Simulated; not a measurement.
# As2F6, a composed functional: a self-consistent calculation at fixed positions

Program: an electronic-structure code (development build), plane waves with its own PAW datasets. The cell is a known structure type with other elements put in, at an estimated volume. It was generated, and needn't be a real material.

## Input

Lengths are in Å, energies in eV and positions fractional. Keys for the starting density, mixing and convergence are left out.

```yaml
crystal:
  lattice:
    - [5.220216, 0.0, 0.0]
    - [-2.610108, 4.520841, 0.0]
    - [-2.610108, 1.506947, 4.681346]
  atoms:
    - { symbol: As, position: [0.0, 0.0, 0.0] }
    - { symbol: As, position: [0.5, 0.5, 0.5] }
    - { symbol: F, position: [0.8523, 0.3523, 0.75] }
    - { symbol: F, position: [0.6477, 0.75, 0.75] }
    - { symbol: F, position: [0.25, 0.1477, 0.75] }
    - { symbol: F, position: [0.1477, 0.6477, 0.25] }
    - { symbol: F, position: [0.3523, 0.25, 0.25] }
    - { symbol: F, position: [0.75, 0.8523, 0.25] }
kpoints:
  mp_grid: { grid: [3, 3, 2], shift: [0, 0, 0] }
magnetization:
  spin_polarized: false
scf:
  occupations: { method: fermi_dirac }
hamiltonian:
  pseudopotentials: { kind: paw }
  xc: { exchange: pbesol, correlation: pbesol, exx: { coeff: 0.225 } }
basis:
  ecutwfc: 420
```

## Result

The hybrid ran on the mesh above. Its free energy and density were then corrected to a 4×4×4 mesh, by adding the change that a PBEsol run showed between the two meshes.

- Free energy: -14462.5113 eV per cell, -1807.8139 eV per atom (its zero depends on the PAW datasets)
- Valence electrons: 72
- k-points at the start of the run: 8
- Spin: not polarised

Electrons near each atom are the smooth valence density's integral over a sphere (radii in Å: As 1.40, F 0.96). The spheres may overlap, only waves up to 11 Å⁻¹ are summed, and the values aren't ionic charges.

| Atom | Electrons |
|---|---|
| As 1 | 14.33 |
| As 2 | 14.33 |
| F 3 | 6.76 |
| F 4 | 6.76 |
| F 5 | 6.76 |
| F 6 | 6.76 |
| F 7 | 6.76 |
| F 8 | 6.76 |

Long-wave Fourier components of the smooth valence density, as its integral over the cell times exp(-iG·r), in electrons:

| h k l | d, Å | Re | Im |
|---|---|---|---|
| 0 1 1 | 3.801 | 29.4 | 0.00 |
| 1 0 -1 | 3.801 | 29.4 | 0.00 |
| 1 -1 0 | 3.801 | 29.4 | 0.00 |
| 1 -1 -2 | 2.773 | 12.4 | 0.00 |
| 0 1 -1 | 2.773 | 12.4 | 0.00 |
| 1 0 1 | 2.773 | 12.4 | 0.00 |
| 1 1 0 | 2.610 | 4.67 | 0.00 |
| 1 -2 -1 | 2.610 | 4.67 | 0.00 |
| 2 -1 -1 | 2.610 | 4.67 | 0.00 |
| 0 0 2 | 2.341 | -11.3 | 0.00 |
| 1 1 1 | 2.280 | 19.6 | 0.00 |
| 1 1 -1 | 2.280 | -19.6 | 0.00 |
| 1 -2 0 | 2.280 | 19.6 | 0.00 |
| 1 -2 -2 | 2.280 | -19.6 | 0.00 |

This state isn't known to be the ground state.
